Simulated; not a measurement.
# Ru8Tm4, PBE: a self-consistent calculation at fixed positions

Program: an electronic-structure code (development build), plane waves with its own PAW datasets. The cell is disordered. It was generated, and needn't be a real material.

## Input

Lengths are in Å, energies in eV and positions fractional. Keys for the starting density, mixing and convergence are left out.

```yaml
crystal:
  lattice:
    - [6.703885, 0.043295, 1.785194]
    - [0.016591, 5.557715, -0.450698]
    - [-1.706686, -0.460702, 5.654115]
  atoms:
    - { symbol: Ru, position: [0.174767, 0.316088, 0.164869] }
    - { symbol: Ru, position: [0.341544, 0.064917, 0.843684] }
    - { symbol: Ru, position: [0.03779, 0.274226, 0.763] }
    - { symbol: Ru, position: [0.57035, 0.227927, 0.60409] }
    - { symbol: Ru, position: [0.84473, 0.959666, 0.51259] }
    - { symbol: Ru, position: [0.424098, 0.019599, 0.241296] }
    - { symbol: Ru, position: [0.130075, 0.704979, 0.771217] }
    - { symbol: Ru, position: [0.791562, 0.577288, 0.666142] }
    - { symbol: Tm, position: [0.752449, 0.129584, 0.027435] }
    - { symbol: Tm, position: [0.894581, 0.646927, 0.122865] }
    - { symbol: Tm, position: [0.481045, 0.588897, 0.955852] }
    - { symbol: Tm, position: [0.414535, 0.626243, 0.458877] }
kpoints:
  mp_grid: { grid: [3, 3, 3], shift: [0.0, 0.0, 0.5] }
magnetization:
  spin_polarized: false
scf:
  occupations: { method: fermi_dirac }
  lower_state_search: "off"
hamiltonian:
  pseudopotentials: { kind: paw }
  xc: pbe
basis:
  ecutwfc: 420
```

## Result

- Free energy: -98668.2023 eV per cell, -8222.3502 eV per atom (its zero depends on the PAW datasets)
- Energy extrapolated to zero smearing: -98667.4536 eV per cell
- Valence electrons: 220
- k-points at the start of the run: 14
- Spin: not polarised

Electrons near each atom are the smooth valence density's integral over a sphere (radii in Å: Ru 1.40, Tm 1.40). The spheres may overlap, only waves up to 11 Å⁻¹ are summed, and the values aren't ionic charges.

| Atom | Electrons |
|---|---|
| Ru 1 | 15.26 |
| Ru 2 | 15.52 |
| Ru 3 | 15.38 |
| Ru 4 | 15.51 |
| Ru 5 | 15.24 |
| Ru 6 | 15.34 |
| Ru 7 | 15.34 |
| Ru 8 | 15.42 |
| Tm 9 | 21.10 |
| Tm 10 | 21.23 |
| Tm 11 | 21.27 |
| Tm 12 | 21.20 |

Long-wave Fourier components of the smooth valence density, as its integral over the cell times exp(-iG·r), in electrons:

| h k l | d, Å | Re | Im |
|---|---|---|---|
| 1 0 0 | 6.933 | -13.5 | 7.25 |
| 0 0 1 | 5.848 | 21.3 | 17.5 |
| 0 1 0 | 5.507 | -11.8 | 2.79 |
| 1 0 -1 | 4.551 | 9.49 | -6.40 |
| 1 0 1 | 4.394 | 9.80 | 6.26 |
| 0 1 -1 | 4.364 | -6.18 | -3.60 |
| 1 -1 0 | 4.349 | -3.35 | 7.18 |
| 1 1 0 | 4.277 | -2.51 | 6.48 |
| 0 1 1 | 3.729 | 2.18 | -15.8 |
| 1 1 -1 | 3.715 | -21.8 | -26.0 |
| 1 -1 1 | 3.671 | 3.09 | -6.20 |
| 2 0 0 | 3.466 | 9.67 | 37.2 |
| 1 -1 -1 | 3.332 | -16.1 | 0.81 |
| 1 1 1 | 3.239 | -6.26 | 12.2 |

This state isn't known to be the ground state.
